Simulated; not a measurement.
# O6NiSr2Mo, PBE: a self-consistent calculation at fixed positions

Program: an electronic-structure code (development build), plane waves with its own PAW datasets. The cell is disordered. It was generated, and needn't be a real material.

## Input

Lengths are in Å, energies in eV and positions fractional. Keys for the starting density, mixing and convergence are left out.

```yaml
crystal:
  lattice:
    - [5.168583, -0.777312, -0.532623]
    - [0.96633, 4.230168, -0.887522]
    - [0.627678, 0.400877, 5.791905]
  atoms:
    - { symbol: O, position: [0.0254, 0.196178, 0.029137] }
    - { symbol: O, position: [0.587824, 0.517793, 0.445029] }
    - { symbol: O, position: [0.325708, 0.330076, 0.615526] }
    - { symbol: O, position: [0.914332, 0.502263, 0.297264] }
    - { symbol: O, position: [0.047765, 0.764554, 0.061482] }
    - { symbol: O, position: [0.227554, 0.515056, 0.373166] }
    - { symbol: Ni, position: [0.638916, 0.331702, 0.077021] }
    - { symbol: Sr, position: [0.90481, 0.116126, 0.581962] }
    - { symbol: Sr, position: [0.433124, 0.81702, 0.818268] }
    - { symbol: Mo, position: [0.415924, 0.968928, 0.325987] }
kpoints:
  mp_grid: { grid: [4, 4, 3], shift: [0.5, 0.0, 0.5] }
magnetization:
  spin_polarized: false
scf:
  occupations: { method: cold, width: 0.1519 }
  lower_state_search: "off"
hamiltonian:
  pseudopotentials: { kind: paw }
  xc: pbe
basis:
  ecutwfc: 420
```

## Result

- Free energy: -21271.7361 eV per cell, -2127.1736 eV per atom (its zero depends on the PAW datasets)
- Energy extrapolated to zero smearing: -21271.7275 eV per cell
- Valence electrons: 88
- k-points at the start of the run: 24
- Spin: not polarised

Electrons near each atom are the smooth valence density's integral over a sphere (radii in Å: O 0.95, Ni 1.38, Sr 1.40, Mo 1.40). The spheres may overlap, only waves up to 11 Å⁻¹ are summed, and the values aren't ionic charges.

| Atom | Electrons |
|---|---|
| O 1 | 5.39 |
| O 2 | 5.53 |
| O 3 | 5.54 |
| O 4 | 5.45 |
| O 5 | 5.34 |
| O 6 | 5.45 |
| Ni 7 | 17.52 |
| Sr 8 | 8.16 |
| Sr 9 | 8.23 |
| Mo 10 | 12.43 |

Long-wave Fourier components of the smooth valence density, as its integral over the cell times exp(-iG·r), in electrons:

| h k l | d, Å | Re | Im |
|---|---|---|---|
| 0 0 1 | 5.804 | 1.65 | -17.7 |
| 1 0 0 | 5.231 | -11.9 | 0.83 |
| 0 1 0 | 4.383 | -5.61 | -13.2 |
| 1 0 1 | 3.896 | 5.81 | 11.6 |
| 1 0 -1 | 3.875 | -2.00 | 7.95 |
| 0 1 -1 | 3.698 | 2.51 | -11.5 |
| 1 1 0 | 3.526 | 12.5 | -6.36 |
| 0 1 1 | 3.326 | -2.52 | 2.32 |
| 1 -1 0 | 3.215 | -10.2 | -7.85 |
| 1 1 -1 | 3.134 | 13.1 | -1.23 |
| 1 -1 1 | 2.917 | -20.9 | -1.62 |
| 1 1 1 | 2.906 | 12.0 | 1.61 |
| 0 0 2 | 2.902 | 10.1 | -4.82 |
| 1 -1 -1 | 2.717 | 5.99 | -23.7 |

This state isn't known to be the ground state.
